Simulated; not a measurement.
# Li4S4Rb4C, a composed functional: a self-consistent calculation at fixed positions

Program: an electronic-structure code (development build), plane waves with its own PAW datasets. The cell is a crystal's, with a point defect. It was generated, and needn't be a real material.

## Input

Lengths are in Å, energies in eV and positions fractional. Keys for the starting density, mixing and convergence are left out.

```yaml
crystal:
  lattice:
    - [4.472847, 0.054784, -7.2644]
    - [0.024458, 4.433593, -0.018492]
    - [4.382764, -0.005868, 7.209468]
  atoms:
    - { symbol: Li, position: [0.015158, 0.992233, 0.014481] }
    - { symbol: Li, position: [0.512447, 0.002192, 0.505611] }
    - { symbol: Li, position: [0.256427, 0.481727, 0.2517] }
    - { symbol: Li, position: [0.754522, 0.535428, 0.749034] }
    - { symbol: S, position: [0.418709, 0.505571, 0.580264] }
    - { symbol: S, position: [0.900732, 0.489683, 0.068526] }
    - { symbol: S, position: [0.33798, 0.987043, 0.154179] }
    - { symbol: S, position: [0.848307, 0.972247, 0.658928] }
    - { symbol: Rb, position: [0.195631, 0.519607, 0.850663] }
    - { symbol: Rb, position: [0.672963, 0.500327, 0.312855] }
    - { symbol: Rb, position: [0.057873, 0.016514, 0.398563] }
    - { symbol: Rb, position: [0.586786, 0.008601, 0.911519] }
    - { symbol: C, position: [0.519537, 0.951719, 0.326097] }
kpoints:
  mp_grid: { grid: [3, 4, 3], shift: [0.5, 0.5, 0.5] }
magnetization:
  spin_polarized: false
scf:
  occupations: { method: fermi_dirac, width: 0.0167 }
  lower_state_search: "off"
hamiltonian:
  pseudopotentials: { kind: paw }
  xc: { exchange: r2scan, correlation: pbe }
basis:
  ecutwfc: 500
```

## Result

- Free energy: -17814.9786 eV per cell, -1370.3830 eV per atom (its zero depends on the PAW datasets)
- Energy extrapolated to zero smearing: -17814.9785 eV per cell
- Valence electrons: 76
- k-points at the start of the run: 18
- Spin: not polarised

Electrons near each atom are the smooth valence density's integral over a sphere (radii in Å: Li 1.40, S 1.32, Rb 1.40, C 1.06). The spheres may overlap, only waves up to 11 Å⁻¹ are summed, and the values aren't ionic charges.

| Atom | Electrons |
|---|---|
| Li 1 | 2.77 |
| Li 2 | 3.90 |
| Li 3 | 2.69 |
| Li 4 | 2.84 |
| S 5 | 5.34 |
| S 6 | 5.38 |
| S 7 | 5.98 |
| S 8 | 5.33 |
| Rb 9 | 7.51 |
| Rb 10 | 7.58 |
| Rb 11 | 7.49 |
| Rb 12 | 7.50 |
| C 13 | 4.11 |

Long-wave Fourier components of the smooth valence density, as its integral over the cell times exp(-iG·r), in electrons:

| h k l | d, Å | Re | Im |
|---|---|---|---|
| 1 0 0 | 7.595 | -4.08 | 1.90 |
| 0 0 1 | 7.512 | 0.20 | -4.23 |
| 1 0 -1 | 7.236 | 5.01 | -3.38 |
| 0 1 0 | 4.433 | 3.06 | 2.09 |
| 1 0 1 | 4.427 | 2.18 | 0.12 |
| 2 0 -1 | 4.258 | -2.66 | 2.82 |
| 1 0 -2 | 4.215 | 1.80 | 0.66 |
| 1 1 0 | 3.852 | -1.54 | 0.31 |
| 0 1 1 | 3.826 | -3.37 | -2.70 |
| 0 1 -1 | 3.810 | -1.18 | 2.14 |
| 1 -1 0 | 3.806 | -0.94 | 2.02 |
| 2 0 0 | 3.797 | 2.40 | -3.63 |
| 1 1 -1 | 3.794 | 4.26 | 2.67 |
| 1 -1 -1 | 3.766 | -1.95 | 0.58 |

This state isn't known to be the ground state.
